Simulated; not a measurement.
# CaAuBi, PBE: a self-consistent calculation at fixed positions

Program: an electronic-structure code (development build), plane waves with its own PAW datasets. The cell is strained, with displaced atoms. It was generated, and needn't be a real material.

## Input

Lengths are in Å, energies in eV and positions fractional. Keys for the starting density, mixing and convergence are left out.

```yaml
crystal:
  lattice:
    - [-0.0156, 3.378515, 3.401612]
    - [3.425736, -0.016535, 3.402546]
    - [3.413103, 3.366817, -0.003902]
  atoms:
    - { symbol: Ca, position: [0.961587, 0.115996, 0.969859] }
    - { symbol: Au, position: [0.253855, 0.295988, 0.187479] }
    - { symbol: Bi, position: [0.503654, 0.493697, 0.507982] }
kpoints:
  mp_grid: { grid: [5, 5, 5], shift: [0.5, 0.0, 0.5] }
magnetization:
  spin_polarized: false
scf:
  occupations: { method: methfessel_paxton, width: 0.1823 }
  lower_state_search: "off"
hamiltonian:
  pseudopotentials: { kind: paw }
  xc: pbe
basis:
  ecutwfc: 420
```

## Result

- Free energy: -27364.3075 eV per cell, -9121.4358 eV per atom (its zero depends on the PAW datasets)
- Energy extrapolated to zero smearing: -27364.3080 eV per cell
- Valence electrons: 44
- k-points at the start of the run: 63
- Spin: not polarised

Electrons near each atom are the smooth valence density's integral over a sphere (radii in Å: Ca 1.40, Au 1.40, Bi 1.40). The spheres may overlap, only waves up to 11 Å⁻¹ are summed, and the values aren't ionic charges.

| Atom | Electrons |
|---|---|
| Ca 1 | 8.59 |
| Au 2 | 17.99 |
| Bi 3 | 12.98 |

Long-wave Fourier components of the smooth valence density, as the integral over the cell of the density times exp(-iG·r), in electrons:

| h k l | d, Å | Re | Im |
|---|---|---|---|
| 0 1 0 | 3.942 | -9.03 | -18.6 |
| 1 0 0 | 3.941 | -3.84 | -12.4 |
| 0 0 1 | 3.923 | 2.05 | -11.4 |
| 1 1 1 | 3.917 | -4.71 | 12.5 |
| 0 1 1 | 3.427 | 1.39 | -4.67 |
| 1 1 0 | 3.404 | 2.09 | 1.23 |
| 1 0 1 | 3.381 | 2.44 | -2.73 |
| 1 -1 0 | 2.417 | 17.5 | 5.85 |
| 1 0 -1 | 2.416 | 19.0 | -3.40 |
| 1 2 1 | 2.414 | 17.3 | -5.81 |
| 0 1 -1 | 2.401 | 15.8 | -8.94 |
| 2 1 1 | 2.397 | 19.5 | -0.07 |
| 1 1 2 | 2.397 | 18.5 | 3.24 |
| 1 -1 -1 | 2.068 | -0.93 | 10.0 |

This state isn't known to be the ground state.
